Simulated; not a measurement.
# CuZr4, a composed functional: a self-consistent calculation at fixed positions

Program: an electronic-structure code (development build), plane waves with its own PAW datasets. The system is an isolated atom, molecule or cluster in a periodic box.

## Input

Lengths are in Å, energies in eV and positions fractional. Keys for the starting density, mixing and convergence are left out.

```yaml
crystal:
  lattice:
    - [14.875885, 0.0, 0.0]
    - [0.0, 14.001841, 0.0]
    - [0.0, 0.0, 14.622522]
  atoms:
    - { symbol: Cu, position: [0.377570296, 0.414534038, 0.61588759], spin: 1 }
    - { symbol: Zr, position: [0.459819561, 0.598860441, 0.582301948] }
    - { symbol: Zr, position: [0.430456807, 0.533571794, 0.38411241] }
    - { symbol: Zr, position: [0.543705773, 0.401139559, 0.505521965] }
    - { symbol: Zr, position: [0.622429704, 0.590279533, 0.464712004] }
kpoints:
  mp_grid: { grid: [1, 1, 1], shift: [0, 0, 0] }
magnetization:
  spin_polarized: true
scf:
  occupations: { method: fermi_dirac, width: 0.0332 }
hamiltonian:
  pseudopotentials: { kind: paw }
  xc:
    exchange: pbe
    correlation: pbe
    exx: [{ coeff: 0.284, omega: 0.478 }, { coeff: 0.06 }]
basis:
  ecutwfc: 420
```

## Result

- Free energy: -23355.0774 eV per cell, -4671.0155 eV per atom (its zero depends on the PAW datasets)
- Energy extrapolated to zero smearing: -23355.0774 eV per cell
- Valence electrons: 67
- k-points at the start of the run: 1
- Spin: collinear
- Total spin moment of the cell: about 5.0 μB

Electrons near each atom are the smooth valence density's integral over a sphere (radii in Å: Cu 1.40, Zr 1.40). The spheres may overlap, only waves up to 11 Å⁻¹ are summed, and the values aren't ionic charges. The spin moments are the program's own, from other spheres that don't overlap.

| Atom | Electrons | Spin moment, μB |
|---|---|---|
| Cu 1 | 18.15 | 0.06 |
| Zr 2 | 9.86 | 0.63 |
| Zr 3 | 9.82 | 0.81 |
| Zr 4 | 9.87 | 0.80 |
| Zr 5 | 9.90 | 0.70 |

Long-wave Fourier components of the smooth valence density, as its integral over the cell times exp(-iG·r), in electrons:

| h k l | d, Å | Re | Im |
|---|---|---|---|
| 1 0 0 | 14.876 | -54.7 | -9.72 |
| 0 0 1 | 14.623 | -55.5 | 8.40 |
| 0 1 0 | 14.002 | -55.9 | -1.12 |
| 1 0 1 | 10.428 | 53.9 | -0.92 |
| 1 0 -1 | 10.428 | 37.0 | 11.2 |
| 1 1 0 | 10.196 | 39.2 | 9.29 |
| 1 -1 0 | 10.196 | 52.1 | 8.55 |
| 0 1 1 | 10.113 | 52.4 | -5.82 |
| 0 1 -1 | 10.113 | 39.9 | 6.55 |
| 1 1 1 | 8.363 | -43.6 | -4.14 |
| 1 1 -1 | 8.363 | -21.9 | -5.89 |
| 1 -1 1 | 8.363 | -45.6 | 2.85 |
| 1 -1 -1 | 8.363 | -40.1 | -12.4 |
| 2 0 0 | 7.438 | 25.9 | 15.2 |

This state isn't known to be the ground state.
